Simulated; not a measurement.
# Rh2Ge2Sm, a composed functional: a self-consistent calculation at fixed positions

Program: an electronic-structure code (development build), plane waves with its own PAW datasets. The cell is strained, with displaced atoms. It was generated, and needn't be a real material.

## Input

Lengths are in Å, energies in eV and positions fractional. Keys for the starting density, mixing and convergence are left out.

```yaml
crystal:
  lattice:
    - [0.070841, 3.848053, 0.007398]
    - [4.132311, 0.070841, -0.016105]
    - [2.121815, 1.950149, -5.129818]
  atoms:
    - { symbol: Rh, position: [0.75691, 0.252689, 0.501712] }
    - { symbol: Rh, position: [0.2433, 0.744343, 0.495847] }
    - { symbol: Ge, position: [0.378152, 0.387396, 0.233043] }
    - { symbol: Ge, position: [0.601573, 0.642169, 0.751246] }
    - { symbol: Sm, position: [0.992032, 0.981017, 0.998581] }
kpoints:
  mp_grid: { grid: [5, 5, 4], shift: [0.0, 0.5, 0.5] }
magnetization:
  spin_polarized: false
scf:
  occupations: { method: fermi_dirac }
  lower_state_search: "off"
hamiltonian:
  pseudopotentials: { kind: paw }
  xc:
    exchange: { pbe: { weight: 1.0, kappa: 0.676, mu: 0.1827 } }
    correlation: lyp
basis:
  ecutwfc: 420
```

## Result

- Free energy: -29484.6224 eV per cell, -5896.9245 eV per atom (its zero depends on the PAW datasets)
- Energy extrapolated to zero smearing: -29484.2523 eV per cell
- Valence electrons: 78
- k-points at the start of the run: 50
- Spin: not polarised

Electrons near each atom are the smooth valence density's integral over a sphere (radii in Å: Rh 1.40, Ge 1.40, Sm 1.40). The spheres may overlap, only waves up to 11 Å⁻¹ are summed, and the values aren't ionic charges.

| Atom | Electrons |
|---|---|
| Rh 1 | 16.65 |
| Rh 2 | 16.66 |
| Ge 3 | 13.62 |
| Ge 4 | 13.71 |
| Sm 5 | 13.82 |

Long-wave Fourier components of the smooth valence density, as its integral over the cell times exp(-iG·r), in electrons:

| h k l | d, Å | Re | Im |
|---|---|---|---|
| 0 0 1 | 5.125 | -14.8 | -0.04 |
| 0 1 1 | 3.841 | -4.84 | 2.13 |
| 0 1 0 | 3.820 | -5.28 | 2.69 |
| 1 0 0 | 3.606 | -5.03 | -0.54 |
| 1 0 1 | 3.596 | -5.92 | -1.07 |
| 1 1 1 | 2.866 | 6.42 | 1.51 |
| 1 -1 0 | 2.766 | 6.09 | 2.54 |
| 0 1 2 | 2.643 | 17.3 | 1.09 |
| 0 1 -1 | 2.623 | 19.6 | -0.87 |
| 0 0 2 | 2.563 | 8.16 | -1.33 |
| 1 0 -1 | 2.559 | 17.4 | 0.45 |
| 1 0 2 | 2.550 | 20.5 | 2.45 |
| 1 1 2 | 2.504 | 25.6 | 1.79 |
| 1 1 0 | 2.499 | 26.0 | 1.30 |

This state isn't known to be the ground state.
